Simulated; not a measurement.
# TaSc, r2SCAN: a self-consistent calculation at fixed positions

Program: an electronic-structure code (development build), plane waves with its own PAW datasets. The cell is a known structure type with other elements put in, at an estimated volume. It was generated, and needn't be a real material.

## Input

Lengths are in Å, energies in eV and positions fractional. Keys for the starting density, mixing and convergence are left out.

```yaml
crystal:
  lattice:
    - [0.0, 2.563507, 2.563507]
    - [2.563507, 0.0, 2.563507]
    - [2.563507, 2.563507, 0.0]
  atoms:
    - { symbol: Ta, position: [0.0, 0.0, 0.0] }
    - { symbol: Sc, position: [0.5, 0.5, 0.5] }
kpoints:
  mp_grid: { grid: [6, 6, 6], shift: [0.0, 0.0, 0.0] }
magnetization:
  spin_polarized: false
scf:
  occupations: { method: fermi_dirac }
  lower_state_search: "off"
hamiltonian:
  pseudopotentials: { kind: paw }
  xc: r2scan
basis:
  ecutwfc: 500
```

## Result

- Free energy: -12081.0435 eV per cell, -6040.5218 eV per atom (its zero depends on the PAW datasets)
- Energy extrapolated to zero smearing: -12080.9921 eV per cell
- Valence electrons: 24
- k-points at the start of the run: 16
- Spin: not polarised

Electrons near each atom are the smooth valence density's integral over a sphere (radii in Å: Ta 1.40, Sc 1.40). The spheres may overlap, only waves up to 11 Å⁻¹ are summed, and the values aren't ionic charges.

| Atom | Electrons |
|---|---|
| Ta 1 | 11.58 |
| Sc 2 | 10.46 |

Long-wave Fourier components of the smooth valence density, as its integral over the cell times exp(-iG·r), in electrons:

| h k l | d, Å | Re | Im |
|---|---|---|---|
| 0 0 1 | 2.960 | 0.15 | 0.00 |
| 0 1 0 | 2.960 | 0.15 | 0.00 |
| 1 0 0 | 2.960 | 0.15 | 0.00 |
| 1 1 1 | 2.960 | 0.15 | 0.00 |
| 0 1 1 | 2.563 | 10.9 | 0.00 |
| 1 0 1 | 2.563 | 10.9 | 0.00 |
| 1 1 0 | 2.563 | 10.9 | 0.00 |
| 0 1 -1 | 1.813 | 6.33 | 0.00 |
| 1 0 -1 | 1.813 | 6.33 | 0.00 |
| 1 1 2 | 1.813 | 6.33 | 0.00 |
| 1 2 1 | 1.813 | 6.33 | 0.00 |
| 1 -1 0 | 1.813 | 6.33 | 0.00 |
| 2 1 1 | 1.813 | 6.33 | 0.00 |
| 0 1 2 | 1.546 | -0.84 | 0.00 |

This state isn't known to be the ground state.
